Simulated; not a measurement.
# Ru3S3, BLYP: a self-consistent calculation at fixed positions

Program: an electronic-structure code (development build), plane waves with its own PAW datasets. The cell is a known structure type with other elements put in, at an estimated volume. It was generated, and needn't be a real material.

## Input

Lengths are in Å, energies in eV and positions fractional. Keys for the starting density, mixing and convergence are left out.

```yaml
crystal:
  lattice:
    - [5.8695798, 0.0, 0.0]
    - [-2.62815646, 5.24830989, 0.0]
    - [-2.62815646, -4.25535145, 3.07193397]
  atoms:
    - { symbol: Ru, position: [0.0, 0.33, 0.0] }
    - { symbol: Ru, position: [0.0, 0.0, 0.33] }
    - { symbol: Ru, position: [0.33, 0.0, 0.0] }
    - { symbol: S, position: [0.7, 0.7, 0.43] }
    - { symbol: S, position: [0.43, 0.7, 0.7] }
    - { symbol: S, position: [0.7, 0.43, 0.7] }
kpoints:
  mp_grid: { grid: [6, 6, 6], shift: [0.0, 0.0, 0.0] }
magnetization:
  spin_polarized: false
scf:
  occupations: { method: fermi_dirac }
  lower_state_search: "off"
hamiltonian:
  pseudopotentials: { kind: paw }
  xc: blyp
basis:
  ecutwfc: 420
```

## Result

- Free energy: -20394.4478 eV per cell, -3399.0746 eV per atom (its zero depends on the PAW datasets)
- Energy extrapolated to zero smearing: -20394.3372 eV per cell
- Valence electrons: 66
- k-points at the start of the run: 32
- Spin: not polarised

Electrons near each atom are the smooth valence density's integral over a sphere (radii in Å: Ru 1.40, S 1.32). The spheres may overlap, only waves up to 11 Å⁻¹ are summed, and the values aren't ionic charges.

| Atom | Electrons |
|---|---|
| Ru 1 | 15.27 |
| Ru 2 | 15.27 |
| Ru 3 | 15.27 |
| S 4 | 5.72 |
| S 5 | 5.72 |
| S 6 | 5.72 |

Long-wave Fourier components of the smooth valence density, as its integral over the cell times exp(-iG·r), in electrons:

| h k l | d, Å | Re | Im |
|---|---|---|---|
| 0 1 -1 | 4.994 | 3.73 | 0.00 |
| 1 0 -1 | 4.994 | 3.73 | 0.00 |
| 1 -1 0 | 4.994 | 3.73 | 0.00 |
| 0 1 0 | 3.072 | 11.0 | -4.68 |
| 0 0 1 | 3.072 | 11.0 | -4.68 |
| 1 0 0 | 3.072 | 11.0 | -4.68 |
| 2 -1 -1 | 2.883 | -16.9 | 18.8 |
| 1 -2 1 | 2.883 | -16.9 | -18.8 |
| 1 1 -2 | 2.883 | -16.9 | -18.8 |
| 1 1 -1 | 2.616 | -13.8 | -8.80 |
| 1 -1 -1 | 2.616 | -13.8 | 8.80 |
| 1 -1 1 | 2.616 | -13.8 | -8.80 |
| 0 2 -2 | 2.497 | -2.35 | 0.00 |
| 2 0 -2 | 2.497 | -2.35 | 0.00 |

This state isn't known to be the ground state.
